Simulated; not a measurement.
# AuLa2O2, PBE: a self-consistent calculation at fixed positions

Program: an electronic-structure code (development build), plane waves with its own PAW datasets. The cell is a known structure type with other elements put in, then strained and with its atoms displaced. It was generated, and needn't be a real material.

## Input

Lengths are in Å, energies in eV and positions fractional. Keys for the starting density, mixing and convergence are left out.

```yaml
crystal:
  lattice:
    - [-0.079836, 3.802146, 0.073803]
    - [3.679438, -0.079836, 0.081469]
    - [1.670668, 1.744172, -5.870499]
  atoms:
    - { symbol: Au, position: [0.998843, 0.979747, 0.005718] }
    - { symbol: La, position: [0.343075, 0.343495, 0.305491] }
    - { symbol: La, position: [0.649029, 0.661512, 0.686917] }
    - { symbol: O, position: [0.232583, 0.764941, 0.491944] }
    - { symbol: O, position: [0.751575, 0.236534, 0.508598] }
kpoints:
  mp_grid: { grid: [5, 5, 3], shift: [0.5, 0.5, 0.5] }
magnetization:
  spin_polarized: false
scf:
  occupations: { method: fermi_dirac }
  lower_state_search: "off"
hamiltonian:
  pseudopotentials: { kind: paw }
  xc: pbe
basis:
  ecutwfc: 420
```

## Result

- Free energy: -26789.6024 eV per cell, -5357.9205 eV per atom (its zero depends on the PAW datasets)
- Energy extrapolated to zero smearing: -26789.5738 eV per cell
- Valence electrons: 53
- k-points at the start of the run: 38
- Spin: not polarised

Electrons near each atom are the smooth valence density's integral over a sphere (radii in Å: Au 1.40, La 1.40, O 0.95). The spheres may overlap, only waves up to 11 Å⁻¹ are summed, and the values aren't ionic charges.

| Atom | Electrons |
|---|---|
| Au 1 | 17.92 |
| La 2 | 8.69 |
| La 3 | 8.74 |
| O 4 | 5.90 |
| O 5 | 5.90 |

Long-wave Fourier components of the smooth valence density, as its integral over the cell times exp(-iG·r), in electrons:

| h k l | d, Å | Re | Im |
|---|---|---|---|
| 0 0 1 | 5.940 | -0.51 | -0.72 |
| 1 0 0 | 3.660 | 7.97 | -0.02 |
| 1 0 1 | 3.575 | 6.42 | -0.74 |
| 0 1 0 | 3.556 | 8.45 | 1.80 |
| 0 1 1 | 3.466 | 6.75 | 1.15 |
| 0 0 2 | 2.970 | 14.8 | -1.16 |
| 1 0 -1 | 2.798 | 18.0 | 0.49 |
| 0 1 -1 | 2.756 | 16.4 | 1.50 |
| 1 -1 0 | 2.700 | 8.79 | -1.45 |
| 1 0 2 | 2.687 | 18.5 | -0.15 |
| 0 1 2 | 2.635 | 16.4 | 0.77 |
| 1 1 1 | 2.584 | 7.93 | 0.84 |
| 1 -1 1 | 2.462 | 14.8 | -1.21 |
| 1 -1 -1 | 2.454 | 15.3 | -0.39 |

This state isn't known to be the ground state.
